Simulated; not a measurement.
# O3Pu2, ωPBEh: a self-consistent calculation at fixed positions

Program: an electronic-structure code (development build), plane waves with its own PAW datasets. The cell matches entry 1539160 of the Crystallography Open Database, at 1.001 times its volume per atom.

## Input

Lengths are in Å, energies in eV and positions fractional. Keys for the starting density, mixing and convergence are left out.

```yaml
crystal:
  lattice:
    - [3.841386, 0.0, 0.0]
    - [-1.920693, 3.32674, 0.0]
    - [0.0, 0.0, 5.95915]
  atoms:
    - { symbol: O, position: [0.3333, 0.6667, 0.63] }
    - { symbol: O, position: [0.6667, 0.3333, 0.37] }
    - { symbol: O, position: [0.0, 0.0, 0.0] }
    - { symbol: Pu, position: [0.3333, 0.6667, 0.235], spin: 5.0 }
    - { symbol: Pu, position: [0.6667, 0.3333, 0.765], spin: 5.0 }
kpoints:
  mp_grid: { grid: [3, 3, 2], shift: [0, 0, 0] }
magnetization:
  spin_polarized: true
scf:
  occupations: { method: methfessel_paxton, width: 0.0744 }
hamiltonian:
  pseudopotentials: { kind: paw }
  xc: wpbeh
basis:
  ecutwfc: 420
```

## Result

The hybrid ran on the mesh above. Its free energy and density were then corrected to a 5×5×3 mesh, by adding the change that a PBE run showed between the two meshes.

- Free energy: -31820.8826 eV per cell, -6364.1765 eV per atom (its zero depends on the PAW datasets)
- Valence electrons: 50
- Spin: collinear
- Total spin moment of the cell: about 10.0 μB

Electrons near each atom are the smooth valence density's integral over a sphere (radii in Å: O 0.95, Pu 1.40). The spheres may overlap, only waves up to 11 Å⁻¹ are summed, and the values aren't ionic charges. The spin moments are the program's own, from other spheres that don't overlap.

| Atom | Electrons | Spin moment, μB |
|---|---|---|
| O 1 | 5.76 | -0.02 |
| O 2 | 5.76 | -0.02 |
| O 3 | 5.66 | -0.03 |
| Pu 4 | 13.25 | 4.41 |
| Pu 5 | 13.25 | 4.41 |

Long-wave Fourier components of the smooth valence density, as the integral over the cell of the density times exp(-iG·r), in electrons:

| h k l | d, Å | Re | Im |
|---|---|---|---|
| 0 0 1 | 5.959 | 0.28 | 0.00 |
| 0 1 0 | 3.327 | -8.50 | 0.02 |
| 1 0 0 | 3.327 | -8.50 | 0.02 |
| 1 -1 0 | 3.327 | -8.51 | 0.00 |
| 0 0 2 | 2.980 | -10.7 | 0.00 |
| 0 1 1 | 2.905 | 13.6 | 0.01 |
| 0 1 -1 | 2.905 | 0.16 | 0.02 |
| 1 0 1 | 2.905 | 0.16 | 0.02 |
| 1 0 -1 | 2.905 | 13.6 | 0.01 |
| 1 -1 1 | 2.905 | 13.6 | 0.00 |
| 1 -1 -1 | 2.905 | 0.16 | 0.00 |
| 0 1 2 | 2.220 | 15.8 | -0.03 |
| 0 1 -2 | 2.220 | 0.58 | 0.01 |
| 1 0 2 | 2.220 | 0.58 | 0.01 |

This state isn't known to be the ground state. The atoms' spin moments are those before the correction to the finer mesh. An open f shell has many self-consistent states, and a run often ends in a higher one.
